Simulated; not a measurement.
# Se3Ge2, r2SCAN: a self-consistent calculation at fixed positions

Program: an electronic-structure code (development build), plane waves with its own PAW datasets. The cell is a known structure type with other elements put in, then strained and with its atoms displaced. It was generated, and needn't be a real material.

## Input

Lengths are in Å, energies in eV and positions fractional. Keys for the starting density, mixing and convergence are left out.

```yaml
crystal:
  lattice:
    - [1.899294, 3.337689, -0.027946]
    - [-1.918802, 3.348952, 0.087194]
    - [-2.191005, 1.20287, 9.41463]
  atoms:
    - { symbol: Se, position: [0.399949, 0.258175, 0.195964] }
    - { symbol: Se, position: [0.535651, 0.86558, 0.796081] }
    - { symbol: Ge, position: [0.184129, 0.578819, 0.650499] }
    - { symbol: Ge, position: [0.806109, 0.44689, 0.332474] }
    - { symbol: Se, position: [0.954623, 0.021837, 0.996558] }
kpoints:
  mp_grid: { grid: [6, 6, 2], shift: [0.5, 0.5, 0.5] }
magnetization:
  spin_polarized: false
scf:
  occupations: { method: cold, width: 0.1763 }
  lower_state_search: "off"
hamiltonian:
  pseudopotentials: { kind: paw }
  xc: r2scan
basis:
  ecutwfc: 500
```

## Result

- Free energy: -25038.5067 eV per cell, -5007.7013 eV per atom (its zero depends on the PAW datasets)
- Energy extrapolated to zero smearing: -25038.5051 eV per cell
- Valence electrons: 76
- k-points at the start of the run: 36
- Spin: not polarised

Electrons near each atom are the smooth valence density's integral over a sphere (radii in Å: Se 1.40, Ge 1.40). The spheres may overlap, only waves up to 11 Å⁻¹ are summed, and the values aren't ionic charges.

| Atom | Electrons |
|---|---|
| Se 1 | 15.04 |
| Se 2 | 14.97 |
| Ge 3 | 12.70 |
| Ge 4 | 12.73 |
| Se 5 | 14.85 |

Long-wave Fourier components of the smooth valence density, as its integral over the cell times exp(-iG·r), in electrons:

| h k l | d, Å | Re | Im |
|---|---|---|---|
| 0 0 1 | 9.334 | 10.3 | -0.19 |
| 0 0 2 | 4.667 | -17.6 | -1.51 |
| 0 1 1 | 3.320 | -2.51 | 5.09 |
| 1 1 0 | 3.312 | -3.63 | 4.59 |
| 1 0 0 | 3.266 | -1.86 | -0.73 |
| 1 1 1 | 3.264 | 4.67 | 0.14 |
| 1 0 -1 | 3.248 | -6.20 | 3.84 |
| 0 1 0 | 3.187 | 0.03 | -2.87 |
| 0 0 3 | 3.111 | 12.4 | 2.45 |
| 0 1 2 | 3.072 | 8.42 | 5.31 |
| 1 1 -1 | 2.996 | 7.43 | 3.80 |
| 1 0 1 | 2.940 | 7.08 | 0.91 |
| 1 0 -2 | 2.902 | 43.9 | 4.72 |
| 1 1 2 | 2.893 | 47.9 | 0.11 |

This state isn't known to be the ground state.
